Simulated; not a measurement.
# SiNH5, PBE: a self-consistent calculation at fixed positions

Program: an electronic-structure code (development build), plane waves with its own PAW datasets. The system is an isolated atom, molecule or cluster in a periodic box.

## Input

Lengths are in Å, energies in eV and positions fractional. Keys for the starting density, mixing and convergence are left out.

```yaml
crystal:
  lattice:
    - [12.013451, 0.0, 0.0]
    - [0.0, 12.300346, 0.0]
    - [0.0, 0.0, 11.840338]
  atoms:
    - { symbol: Si, position: [0.494618897, 0.462006754, 0.520898436] }
    - { symbol: "N", position: [0.577781216, 0.563723719, 0.458454218] }
    - { symbol: H, position: [0.558965785, 0.399267023, 0.59206811] }
    - { symbol: H, position: [0.402053639, 0.502878866, 0.583049471] }
    - { symbol: H, position: [0.441350146, 0.392676068, 0.432824432] }
    - { symbol: H, position: [0.530298215, 0.602519752, 0.40793189] }
    - { symbol: H, position: [0.597946361, 0.607323932, 0.514821496] }
kpoints:
  mp_grid: { grid: [1, 1, 1], shift: [0.0, 0.0, 0.0] }
magnetization:
  spin_polarized: false
scf:
  occupations: { method: fermi_dirac }
  lower_state_search: "off"
hamiltonian:
  pseudopotentials: { kind: paw }
  xc: pbe
basis:
  ecutwfc: 420
```

## Result

- Free energy: -1099.3696 eV per cell, -157.0528 eV per atom (its zero depends on the PAW datasets)
- Energy extrapolated to zero smearing: -1099.3696 eV per cell
- Valence electrons: 14
- k-points at the start of the run: 1
- Spin: not polarised

Electrons near each atom are the smooth valence density's integral over a sphere (radii in Å: Si 1.40, N 1.02, H 0.66). The spheres may overlap, only waves up to 11 Å⁻¹ are summed, and the values aren't ionic charges.

| Atom | Electrons |
|---|---|
| Si 1 | 4.53 |
| N 2 | 5.58 |
| H 3 | 0.79 |
| H 4 | 0.77 |
| H 5 | 0.73 |
| H 6 | 1.09 |
| H 7 | 1.24 |

Long-wave Fourier components of the smooth valence density, as its integral over the cell times exp(-iG·r), in electrons:

| h k l | d, Å | Re | Im |
|---|---|---|---|
| 0 1 0 | 12.300 | -12.2 | 0.96 |
| 1 0 0 | 12.014 | -12.3 | 2.38 |
| 0 0 1 | 11.840 | -12.7 | -0.64 |
| 1 1 0 | 8.594 | 9.36 | -2.73 |
| 1 -1 0 | 8.594 | 12.0 | -1.31 |
| 0 1 1 | 8.530 | 12.0 | -0.49 |
| 0 1 -1 | 8.530 | 10.2 | -1.48 |
| 1 0 1 | 8.433 | 11.8 | -1.69 |
| 1 0 -1 | 8.433 | 10.5 | -2.83 |
| 1 1 1 | 6.955 | -9.90 | 2.73 |
| 1 1 -1 | 6.955 | -6.98 | 2.62 |
| 1 -1 1 | 6.955 | -10.9 | 0.25 |
| 1 -1 -1 | 6.955 | -11.1 | 2.11 |
| 0 2 0 | 6.150 | 7.74 | -1.82 |

This state isn't known to be the ground state.
